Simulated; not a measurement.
# SSn, PBE with spin-orbit coupling: a self-consistent calculation at fixed positions

Program: an electronic-structure code (development build), plane waves with its own PAW datasets. The cell matches entry 1537798 of the Crystallography Open Database, at 0.990 times its volume per atom.

## Input

Lengths are in Å, energies in eV and positions fractional. Keys for the starting density, mixing and convergence are left out.

```yaml
crystal:
  lattice:
    - [0.0, 2.89059801, 2.89059801]
    - [2.89059801, 0.0, 2.89059801]
    - [2.89059801, 2.89059801, 0.0]
  atoms:
    - { symbol: S, position: [0.0, 0.0, 0.0] }
    - { symbol: Sn, position: [0.5, 0.5, 0.5] }
kpoints:
  mp_grid: { grid: [5, 5, 5], shift: [0.0, 0.0, 0.0] }
magnetization:
  noncollinear: true
  spin_orbit: true
scf:
  occupations: { method: fermi_dirac, width: 0.0141 }
hamiltonian:
  pseudopotentials: { kind: paw_fr }
  xc: pbe
basis:
  ecutwfc: 420
```

## Result

- Free energy: -6929.2589 eV per cell, -3464.6294 eV per atom (its zero depends on the PAW datasets)
- Energy extrapolated to zero smearing: -6929.2589 eV per cell
- Valence electrons: 20
- k-points at the start of the run: 10
- Spin: spinor wavefunctions, with every site's spin moment under 0.01 μB

Electrons near each atom are the smooth valence density's integral over a sphere (radii in Å: S 1.32, Sn 1.40). The spheres may overlap, only waves up to 11 Å⁻¹ are summed, and the values aren't ionic charges.

| Atom | Electrons |
|---|---|
| S 1 | 5.25 |
| Sn 2 | 12.03 |

Long-wave Fourier components of the smooth valence density, as its integral over the cell times exp(-iG·r), in electrons:

| h k l | d, Å | Re | Im |
|---|---|---|---|
| 0 1 0 | 3.338 | -5.70 | 0.00 |
| 1 0 0 | 3.338 | -5.70 | 0.00 |
| 0 0 1 | 3.338 | -5.70 | 0.00 |
| 1 1 1 | 3.338 | -5.70 | 0.00 |
| 0 1 1 | 2.891 | 10.3 | 0.00 |
| 1 0 1 | 2.891 | 10.3 | 0.00 |
| 1 1 0 | 2.891 | 10.3 | 0.00 |
| 1 -1 0 | 2.044 | 6.25 | 0.00 |
| 0 1 -1 | 2.044 | 6.25 | 0.00 |
| 1 0 -1 | 2.044 | 6.25 | 0.00 |
| 1 1 2 | 2.044 | 6.25 | 0.00 |
| 1 2 1 | 2.044 | 6.25 | 0.00 |
| 2 1 1 | 2.044 | 6.25 | 0.00 |
| 1 -1 1 | 1.743 | -3.99 | 0.00 |

This state isn't known to be the ground state.
